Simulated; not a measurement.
# In3, r2SCANh: a self-consistent calculation at fixed positions

Program: an electronic-structure code (development build), plane waves with its own PAW datasets. The cell is a crystal's, with a point defect. It was generated, and needn't be a real material.

## Input

Lengths are in Å, energies in eV and positions fractional. Keys for the starting density, mixing and convergence are left out.

```yaml
crystal:
  lattice:
    - [4.610898, -0.002381, 0.006148]
    - [-0.002381, 4.620982, -0.001547]
    - [0.006148, -0.001547, 4.618935]
  atoms:
    - { symbol: In, position: [0.034112, 0.467044, 0.457538] }
    - { symbol: In, position: [0.530418, 0.013251, 0.517332] }
    - { symbol: In, position: [0.451517, 0.490261, 0.98956] }
kpoints:
  mp_grid: { grid: [2, 2, 2], shift: [0, 0, 0] }
magnetization:
  spin_polarized: false
scf:
  occupations: { method: gaussian, width: 0.0125 }
hamiltonian:
  pseudopotentials: { kind: paw }
  xc: r2scanh
basis:
  ecutwfc: 500
```

## Result

The hybrid ran on the mesh above. Its free energy and density were then corrected to a 4×4×4 mesh, by adding the change that an r2SCAN run showed between the two meshes.

- Free energy: -16834.6668 eV per cell, -5611.5556 eV per atom (its zero depends on the PAW datasets)
- Valence electrons: 39
- k-points at the start of the run: 8
- Spin: not polarised

Electrons near each atom are the smooth valence density's integral over a sphere (radii in Å: In 1.40). The spheres may overlap, only waves up to 11 Å⁻¹ are summed, and the values aren't ionic charges.

| Atom | Electrons |
|---|---|
| In 1 | 11.36 |
| In 2 | 11.33 |
| In 3 | 11.35 |

Long-wave Fourier components of the smooth valence density, as its integral over the cell times exp(-iG·r), in electrons:

| h k l | d, Å | Re | Im |
|---|---|---|---|
| 0 1 0 | 4.621 | -9.80 | -3.50 |
| 0 0 1 | 4.619 | -9.57 | -0.89 |
| 1 0 0 | 4.611 | -9.56 | -3.23 |
| 0 1 -1 | 3.268 | -8.06 | -0.65 |
| 1 0 1 | 3.268 | -7.85 | -5.74 |
| 0 1 1 | 3.266 | -8.71 | 4.23 |
| 1 -1 0 | 3.266 | -7.56 | 6.15 |
| 1 1 0 | 3.262 | -8.29 | 5.17 |
| 1 0 -1 | 3.259 | -6.89 | 1.16 |
| 1 -1 1 | 2.670 | 19.7 | -0.43 |
| 1 1 1 | 2.666 | 18.9 | 2.05 |
| 1 -1 -1 | 2.663 | 18.5 | -3.07 |
| 1 1 -1 | 2.663 | 19.5 | -0.91 |
| 0 2 0 | 2.311 | 16.6 | 2.08 |

This state isn't known to be the ground state.
